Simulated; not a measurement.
# CsZn4Ge3, r2SCAN: a self-consistent calculation at fixed positions

Program: an electronic-structure code (development build), plane waves with its own PAW datasets. The cell is a known structure type with other elements put in, then strained and with its atoms displaced. It was generated, and needn't be a real material.

## Input

Lengths are in Å, energies in eV and positions fractional. Keys for the starting density, mixing and convergence are left out.

```yaml
crystal:
  lattice:
    - [4.074637, -0.024369, -0.009824]
    - [-0.024369, 4.045428, 0.004691]
    - [-0.024852, 0.011867, 10.338814]
  atoms:
    - { symbol: Cs, position: [0.061189, 0.041913, 0.50402] }
    - { symbol: Zn, position: [0.964961, 0.511915, 0.143307] }
    - { symbol: Zn, position: [0.464067, 0.972842, 0.171882] }
    - { symbol: Zn, position: [0.028556, 0.514093, 0.840493] }
    - { symbol: Zn, position: [0.486535, 0.982564, 0.825447] }
    - { symbol: Ge, position: [0.519155, 0.490907, 0.287069] }
    - { symbol: Ge, position: [0.533917, 0.499457, 0.709718] }
    - { symbol: Ge, position: [0.038823, 0.002442, 0.014809] }
kpoints:
  mp_grid: { grid: [5, 5, 2], shift: [0.5, 0.5, 0.5] }
magnetization:
  spin_polarized: false
scf:
  occupations: { method: fermi_dirac, width: 0.027 }
  lower_state_search: "off"
hamiltonian:
  pseudopotentials: { kind: paw }
  xc: r2scan
basis:
  ecutwfc: 500
```

## Result

- Free energy: -31896.3811 eV per cell, -3987.0476 eV per atom (its zero depends on the PAW datasets)
- Energy extrapolated to zero smearing: -31896.3780 eV per cell
- Valence electrons: 99
- k-points at the start of the run: 25
- Spin: not polarised

Electrons near each atom are the smooth valence density's integral over a sphere (radii in Å: Cs 1.40, Zn 1.40, Ge 1.40). The spheres may overlap, only waves up to 11 Å⁻¹ are summed, and the values aren't ionic charges.

| Atom | Electrons |
|---|---|
| Cs 1 | 6.74 |
| Zn 2 | 11.48 |
| Zn 3 | 11.51 |
| Zn 4 | 11.34 |
| Zn 5 | 11.40 |
| Ge 6 | 13.10 |
| Ge 7 | 13.17 |
| Ge 8 | 13.05 |

Long-wave Fourier components of the smooth valence density, as its integral over the cell times exp(-iG·r), in electrons:

| h k l | d, Å | Re | Im |
|---|---|---|---|
| 0 0 1 | 10.339 | 23.0 | -0.33 |
| 0 0 2 | 5.169 | -22.4 | -3.88 |
| 1 0 0 | 4.074 | -7.09 | -3.36 |
| 0 1 0 | 4.045 | -6.90 | 2.21 |
| 1 0 -1 | 3.797 | 13.1 | -2.51 |
| 1 0 1 | 3.784 | 14.5 | -3.18 |
| 0 1 1 | 3.770 | 9.41 | 1.92 |
| 0 1 -1 | 3.764 | 9.83 | 4.53 |
| 0 0 3 | 3.446 | -14.9 | -5.30 |
| 1 0 -2 | 3.207 | 32.2 | -2.69 |
| 1 0 2 | 3.192 | 36.6 | -7.01 |
| 0 1 2 | 3.189 | 27.1 | -3.50 |
| 0 1 -2 | 3.182 | 25.9 | -1.17 |
| 1 -1 0 | 2.888 | -1.99 | -8.12 |

This state isn't known to be the ground state.
